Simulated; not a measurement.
# K, r2SCAN: a self-consistent calculation at fixed positions

Program: an electronic-structure code (development build), plane waves with its own PAW datasets. The cell is a known structure type with other elements put in, then strained and with its atoms displaced. It was generated, and needn't be a real material.

## Input

Lengths are in Å, energies in eV and positions fractional. Keys for the starting density, mixing and convergence are left out.

```yaml
crystal:
  lattice:
    - [-2.588246, 2.592269, 2.603331]
    - [2.571714, -2.526466, 2.520996]
    - [2.578175, 2.516394, -2.537528]
  atoms:
    - { symbol: K, position: [0.969367, 0.920069, 0.873919] }
kpoints:
  mp_grid: { grid: [5, 5, 5], shift: [0.5, 0.5, 0.0] }
magnetization:
  spin_polarized: false
scf:
  occupations: { method: fermi_dirac }
  lower_state_search: "off"
hamiltonian:
  pseudopotentials: { kind: paw }
  xc: r2scan
basis:
  ecutwfc: 500
```

## Result

- Free energy: -1542.4771 eV per cell, -1542.4771 eV per atom (its zero depends on the PAW datasets)
- Energy extrapolated to zero smearing: -1542.4652 eV per cell
- Valence electrons: 9
- k-points at the start of the run: 63
- Spin: not polarised

Electrons near each atom are the smooth valence density's integral over a sphere (radii in Å: K 1.40). The spheres may overlap, only waves up to 11 Å⁻¹ are summed, and the values aren't ionic charges.

| Atom | Electrons |
|---|---|
| K 1 | 7.80 |

Long-wave Fourier components of the smooth valence density, as its integral over the cell times exp(-iG·r), in electrons:

| h k l | d, Å | Re | Im |
|---|---|---|---|
| 1 0 0 | 3.664 | 5.72 | 1.11 |
| 1 0 -1 | 3.643 | 4.79 | -3.28 |
| 1 -1 0 | 3.633 | 5.52 | -1.77 |
| 0 1 0 | 3.620 | 5.07 | 2.78 |
| 0 0 1 | 3.619 | 4.06 | 4.12 |
| 0 1 -1 | 3.571 | 5.50 | -1.64 |
| 1 -1 -1 | 2.575 | 1.96 | -3.87 |
| 1 1 -1 | 2.562 | 4.29 | -0.42 |
| 1 -1 1 | 2.554 | 3.81 | 1.99 |
| 2 0 -1 | 2.116 | 3.01 | -1.30 |
| 2 -1 -1 | 2.114 | 2.01 | -2.58 |
| 2 -1 0 | 2.112 | 3.24 | -0.38 |
| 1 1 0 | 2.104 | 2.49 | 2.08 |
| 1 0 1 | 2.102 | 1.79 | 2.70 |

This state isn't known to be the ground state.
